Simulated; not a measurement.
# DyAu3, r2SCAN: a self-consistent calculation at fixed positions

Program: an electronic-structure code (development build), plane waves with its own PAW datasets. The system is an isolated atom, molecule or cluster in a periodic box.

## Input

Lengths are in Å, energies in eV and positions fractional. Keys for the starting density, mixing and convergence are left out.

```yaml
crystal:
  lattice:
    - [14.334761, 0.0, 0.0]
    - [0.0, 11.697299, 0.0]
    - [0.0, 0.0, 14.516167]
  atoms:
    - { symbol: Dy, position: [0.498784419, 0.568135508, 0.481946247] }
    - { symbol: Au, position: [0.647594536, 0.431864492, 0.422642878] }
    - { symbol: Au, position: [0.352405464, 0.555880023, 0.348001502] }
    - { symbol: Au, position: [0.429781416, 0.478535649, 0.651998498] }
kpoints:
  mp_grid: { grid: [1, 1, 1], shift: [0.0, 0.0, 0.0] }
magnetization:
  spin_polarized: false
scf:
  occupations: { method: gaussian, width: 0.1221 }
  lower_state_search: standard
hamiltonian:
  pseudopotentials: { kind: paw }
  xc: r2scan
basis:
  ecutwfc: 500
```

## Result

- Free energy: -50099.1633 eV per cell, -12524.7908 eV per atom (its zero depends on the PAW datasets)
- Energy extrapolated to zero smearing: -50099.0795 eV per cell
- Valence electrons: 77
- k-points at the start of the run: 1
- Spin: not polarised

Electrons near each atom are the smooth valence density's integral over a sphere (radii in Å: Dy 1.40, Au 1.40). The spheres may overlap, only waves up to 11 Å⁻¹ are summed, and the values aren't ionic charges.

| Atom | Electrons |
|---|---|
| Dy 1 | 17.67 |
| Au 2 | 17.76 |
| Au 3 | 17.74 |
| Au 4 | 17.74 |

Long-wave Fourier components of the smooth valence density, as its integral over the cell times exp(-iG·r), in electrons:

| h k l | d, Å | Re | Im |
|---|---|---|---|
| 0 0 1 | 14.516 | -57.1 | -10.9 |
| 1 0 0 | 14.335 | -58.4 | -8.17 |
| 0 1 0 | 11.697 | -69.7 | 3.90 |
| 1 0 1 | 10.200 | 45.3 | 3.00 |
| 1 0 -1 | 10.200 | 42.8 | -2.48 |
| 0 1 1 | 9.108 | 55.9 | 5.83 |
| 0 1 -1 | 9.108 | 47.0 | -11.8 |
| 1 1 0 | 9.063 | 63.1 | 3.65 |
| 1 -1 0 | 9.063 | 43.0 | 12.6 |
| 1 1 1 | 7.688 | -52.0 | -5.66 |
| 1 1 -1 | 7.688 | -42.5 | 12.5 |
| 1 -1 1 | 7.688 | -30.0 | 0.92 |
| 1 -1 -1 | 7.688 | -34.5 | -10.8 |
| 0 0 2 | 7.258 | 15.5 | 18.4 |

This state isn't known to be the ground state.
